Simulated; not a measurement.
# Te4O8, PBE: a self-consistent calculation at fixed positions

Program: an electronic-structure code (development build), plane waves with its own PAW datasets. The cell is strained, with displaced atoms. It was generated, and needn't be a real material.

## Input

Lengths are in Å, energies in eV and positions fractional. Keys for the starting density, mixing and convergence are left out.

```yaml
crystal:
  lattice:
    - [4.901049, -0.019348, 0.030298]
    - [-0.019348, 4.948415, -0.25336]
    - [0.047966, -0.401102, 7.787187]
  atoms:
    - { symbol: Te, position: [0.028002, 0.038299, 0.008263] }
    - { symbol: Te, position: [0.475016, 0.534216, 0.251627] }
    - { symbol: Te, position: [0.982238, 0.960216, 0.50124] }
    - { symbol: Te, position: [0.505493, 0.485072, 0.758258] }
    - { symbol: O, position: [0.150393, 0.252455, 0.184789] }
    - { symbol: O, position: [0.263567, 0.635622, 0.437549] }
    - { symbol: O, position: [0.865999, 0.748428, 0.68626] }
    - { symbol: O, position: [0.757834, 0.380047, 0.943702] }
    - { symbol: O, position: [0.626908, 0.221406, 0.564122] }
    - { symbol: O, position: [0.753865, 0.873854, 0.307633] }
    - { symbol: O, position: [0.367438, 0.755996, 0.072682] }
    - { symbol: O, position: [0.252983, 0.119303, 0.807618] }
kpoints:
  mp_grid: { grid: [4, 4, 3], shift: [0.5, 0.5, 0.0] }
magnetization:
  spin_polarized: false
scf:
  occupations: { method: gaussian, width: 0.0544 }
  lower_state_search: "off"
hamiltonian:
  pseudopotentials: { kind: paw }
  xc: pbe
basis:
  ecutwfc: 420
```

## Result

- Free energy: -32450.0664 eV per cell, -2704.1722 eV per atom (its zero depends on the PAW datasets)
- Energy extrapolated to zero smearing: -32450.0664 eV per cell
- Valence electrons: 112
- k-points at the start of the run: 24
- Spin: not polarised

Electrons near each atom are the smooth valence density's integral over a sphere (radii in Å: Te 1.40, O 0.95). The spheres may overlap, only waves up to 11 Å⁻¹ are summed, and the values aren't ionic charges.

| Atom | Electrons |
|---|---|
| Te 1 | 14.51 |
| Te 2 | 14.53 |
| Te 3 | 14.31 |
| Te 4 | 13.99 |
| O 5 | 5.84 |
| O 6 | 5.80 |
| O 7 | 5.64 |
| O 8 | 5.61 |
| O 9 | 5.64 |
| O 10 | 5.71 |
| O 11 | 5.66 |
| O 12 | 5.63 |

Long-wave Fourier components of the smooth valence density, as its integral over the cell times exp(-iG·r), in electrons:

| h k l | d, Å | Re | Im |
|---|---|---|---|
| 0 0 1 | 7.756 | 0.59 | -1.07 |
| 0 1 0 | 4.929 | 0.93 | 2.18 |
| 1 0 0 | 4.901 | -0.94 | -2.68 |
| 0 1 -1 | 4.367 | -9.23 | -9.75 |
| 1 0 1 | 4.165 | -6.83 | -7.25 |
| 1 0 -1 | 4.121 | 6.90 | -7.20 |
| 0 1 1 | 3.980 | 5.87 | -9.71 |
| 0 0 2 | 3.878 | -0.51 | -1.40 |
| 1 -1 0 | 3.487 | 39.8 | 1.49 |
| 1 1 0 | 3.463 | 38.3 | -0.35 |
| 1 -1 1 | 3.281 | 22.0 | 0.50 |
| 1 1 -1 | 3.240 | 0.94 | -23.2 |
| 0 1 -2 | 3.212 | 29.1 | 1.42 |
| 1 1 1 | 3.090 | -1.10 | -24.3 |

This state isn't known to be the ground state.
